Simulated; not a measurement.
# Fe3Pd, BLYP: a self-consistent calculation at fixed positions

Program: an electronic-structure code (development build), plane waves with its own PAW datasets. The cell is strained, with displaced atoms. It was generated, and needn't be a real material.

## Input

Lengths are in Å, energies in eV and positions fractional. Keys for the starting density, mixing and convergence are left out.

```yaml
crystal:
  lattice:
    - [3.787139, -0.001057, 0.001181]
    - [-0.001057, 3.786687, -0.002289]
    - [0.001181, -0.002289, 3.78309]
  atoms:
    - { symbol: Fe, position: [0.019744, 0.466733, 0.486054] }
    - { symbol: Fe, position: [0.467821, 0.960679, 0.514145] }
    - { symbol: Fe, position: [0.488235, 0.479012, 0.016229] }
    - { symbol: Pd, position: [0.00036, 0.981154, 0.970146] }
kpoints:
  mp_grid: { grid: [5, 5, 5], shift: [0.5, 0.5, 0.0] }
magnetization:
  spin_polarized: false
scf:
  occupations: { method: fermi_dirac, width: 0.0648 }
  lower_state_search: "off"
hamiltonian:
  pseudopotentials: { kind: paw }
  xc: blyp
basis:
  ecutwfc: 420
```

## Result

- Free energy: -20450.2043 eV per cell, -5112.5511 eV per atom (its zero depends on the PAW datasets)
- Energy extrapolated to zero smearing: -20450.1315 eV per cell
- Valence electrons: 66
- k-points at the start of the run: 63
- Spin: not polarised

Electrons near each atom are the smooth valence density's integral over a sphere (radii in Å: Fe 1.40, Pd 1.40). The spheres may overlap, only waves up to 11 Å⁻¹ are summed, and the values aren't ionic charges.

| Atom | Electrons |
|---|---|
| Fe 1 | 15.65 |
| Fe 2 | 15.67 |
| Fe 3 | 15.62 |
| Pd 4 | 17.45 |

Long-wave Fourier components of the smooth valence density, as the integral over the cell of the density times exp(-iG·r), in electrons:

| h k l | d, Å | Re | Im |
|---|---|---|---|
| 1 0 0 | 3.787 | 0.92 | -5.17 |
| 0 1 0 | 3.787 | 0.62 | 0.39 |
| 0 0 1 | 3.783 | 0.51 | 1.23 |
| 1 -1 0 | 2.679 | 0.38 | 2.10 |
| 0 1 -1 | 2.678 | 0.66 | -5.45 |
| 1 0 1 | 2.677 | -0.37 | 3.86 |
| 1 1 0 | 2.677 | 0.67 | -2.14 |
| 1 0 -1 | 2.676 | -0.37 | 1.46 |
| 0 1 1 | 2.675 | -0.95 | 4.30 |
| 1 -1 1 | 2.187 | 35.1 | -4.31 |
| 1 1 -1 | 2.186 | 33.9 | 6.79 |
| 1 1 1 | 2.185 | 34.4 | 8.20 |
| 1 -1 -1 | 2.185 | 34.4 | -5.43 |
| 2 0 0 | 1.894 | 29.6 | 2.31 |

This state isn't known to be the ground state. Spin polarisation was switched off, and a magnetic state may lie much lower.
